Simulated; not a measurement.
# CNH5, r2SCAN: a self-consistent calculation at fixed positions

Program: an electronic-structure code (development build), plane waves with its own PAW datasets. The system is an isolated atom, molecule or cluster in a periodic box.

## Input

Lengths are in Å, energies in eV and positions fractional. Keys for the starting density, mixing and convergence are left out.

```yaml
crystal:
  lattice:
    - [10.971471, 0.0, 0.0]
    - [0.0, 10.664319, 0.0]
    - [0.0, 0.0, 11.098506]
  atoms:
    - { symbol: C, position: [0.531913165, 0.498644848, 0.546385566], spin: 0.0 }
    - { symbol: "N", position: [0.454802219, 0.56564839, 0.460764926], spin: -0.31 }
    - { symbol: H, position: [0.612385119, 0.466366384, 0.494106415] }
    - { symbol: H, position: [0.561915635, 0.554897121, 0.619065915] }
    - { symbol: H, position: [0.487257073, 0.417096572, 0.577292278] }
    - { symbol: H, position: [0.50133622, 0.582903428, 0.380934085] }
    - { symbol: H, position: [0.387614881, 0.502988342, 0.438110495] }
kpoints:
  mp_grid: { grid: [1, 1, 1], shift: [0.0, 0.0, 0.0] }
magnetization:
  spin_polarized: true
scf:
  occupations: { method: fermi_dirac }
  lower_state_search: "off"
hamiltonian:
  pseudopotentials: { kind: paw }
  xc: r2scan
basis:
  ecutwfc: 500
total_charge: 1
```

## Result

- Free energy: -709.6058 eV per cell, -101.3723 eV per atom (its zero depends on the PAW datasets)
- Valence electrons: 13
- Spin: collinear
- Total spin moment of the cell: about -1.0 μB

Electrons near each atom are the smooth valence density's integral over a sphere (radii in Å: C 1.06, N 1.02, H 0.66). The spheres may overlap, only waves up to 11 Å⁻¹ are summed, and the values aren't ionic charges. The spin moments are the program's own, from other spheres that don't overlap.

| Atom | Electrons | Spin moment, μB |
|---|---|---|
| C 1 | 4.74 | -0.01 |
| N 2 | 5.22 | -0.24 |
| H 3 | 0.82 | -0.04 |
| H 4 | 0.88 | -0.03 |
| H 5 | 0.92 | 0.00 |
| H 6 | 0.89 | 0.00 |
| H 7 | 0.92 | 0.00 |

Long-wave Fourier components of the smooth valence density, as its integral over the cell times exp(-iG·r), in electrons:

| h k l | d, Å | Re | Im |
|---|---|---|---|
| 0 0 1 | 11.098 | -11.7 | 0.12 |
| 1 0 0 | 10.972 | -11.9 | -0.24 |
| 0 1 0 | 10.664 | -11.9 | 1.93 |
| 1 0 1 | 7.803 | 9.88 | 0.11 |
| 1 0 -1 | 7.803 | 11.6 | 0.42 |
| 0 1 1 | 7.690 | 11.5 | -1.90 |
| 0 1 -1 | 7.690 | 10.1 | -1.52 |
| 1 1 0 | 7.647 | 11.4 | -1.65 |
| 1 -1 0 | 7.647 | 10.4 | 1.96 |
| 1 1 1 | 6.297 | -10.2 | 1.43 |
| 1 1 -1 | 6.297 | -10.5 | 1.43 |
| 1 -1 1 | 6.297 | -7.84 | -1.35 |
| 1 -1 -1 | 6.297 | -10.8 | -2.21 |
| 0 0 2 | 5.549 | 8.58 | -0.05 |

This state isn't known to be the ground state.
